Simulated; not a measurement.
# Br6Rh2, r2SCAN0: a self-consistent calculation at fixed positions

Program: an electronic-structure code (development build), plane waves with its own PAW datasets. The cell is a crystal's, with a point defect. It was generated, and needn't be a real material.

## Input

Lengths are in Å, energies in eV and positions fractional. Keys for the starting density, mixing and convergence are left out.

```yaml
crystal:
  lattice:
    - [6.073676, -0.082095, 0.123736]
    - [3.108379, -5.270903, -0.098297]
    - [1.841719, -0.201687, -6.004313]
  atoms:
    - { symbol: Br, position: [0.426414, 0.646666, 0.202786] }
    - { symbol: Br, position: [0.939109, 0.657874, 0.753117] }
    - { symbol: Rh, position: [0.575742, 0.367877, 0.770791] }
    - { symbol: Br, position: [0.057708, 0.362271, 0.234204] }
    - { symbol: Br, position: [0.157018, 0.699308, 0.010047] }
    - { symbol: Rh, position: [0.818605, 0.337728, 0.025309] }
    - { symbol: Br, position: [0.241745, 0.002913, 0.786259] }
    - { symbol: Br, position: [0.794892, 0.969744, 0.203964] }
kpoints:
  mp_grid: { grid: [3, 2, 2], shift: [0, 0, 0] }
magnetization:
  spin_polarized: false
scf:
  occupations: { method: fermi_dirac }
hamiltonian:
  pseudopotentials: { kind: paw }
  xc: r2scan0
basis:
  ecutwfc: 500
```

## Result

The hybrid ran on the mesh above. Its free energy and density were then corrected to a 4×4×3 mesh, by adding the change that an r2SCAN run showed between the two meshes.

- Free energy: -29571.7001 eV per cell, -3696.4625 eV per atom (its zero depends on the PAW datasets)
- Valence electrons: 76
- k-points at the start of the run: 8
- Spin: not polarised

Electrons near each atom are the smooth valence density's integral over a sphere (radii in Å: Br 1.40, Rh 1.40). The spheres may overlap, only waves up to 11 Å⁻¹ are summed, and the values aren't ionic charges.

| Atom | Electrons |
|---|---|
| Br 1 | 6.49 |
| Br 2 | 6.15 |
| Rh 3 | 16.16 |
| Br 4 | 6.33 |
| Br 5 | 6.93 |
| Rh 6 | 16.74 |
| Br 7 | 6.19 |
| Br 8 | 6.52 |

Long-wave Fourier components of the smooth valence density, as the integral over the cell of the density times exp(-iG·r), in electrons:

| h k l | d, Å | Re | Im |
|---|---|---|---|
| 0 0 1 | 6.032 | 27.3 | 7.05 |
| 0 1 0 | 5.221 | -17.9 | -12.9 |
| 1 1 0 | 5.119 | 20.8 | -4.81 |
| 1 0 0 | 5.080 | 2.46 | 13.1 |
| 1 1 1 | 4.553 | 8.72 | -0.04 |
| 1 0 1 | 4.357 | 4.80 | -1.38 |
| 0 1 1 | 4.071 | -2.90 | -12.3 |
| 0 1 -1 | 3.835 | -12.9 | -2.82 |
| 1 0 -1 | 3.540 | 6.31 | 17.7 |
| 1 1 -1 | 3.470 | 14.7 | -13.9 |
| 0 0 2 | 3.016 | -10.5 | -2.99 |
| 1 2 0 | 3.002 | -17.6 | -6.72 |
| 1 -1 0 | 2.979 | -9.72 | -9.95 |
| 1 1 2 | 2.971 | -2.16 | -9.42 |

This state isn't known to be the ground state.
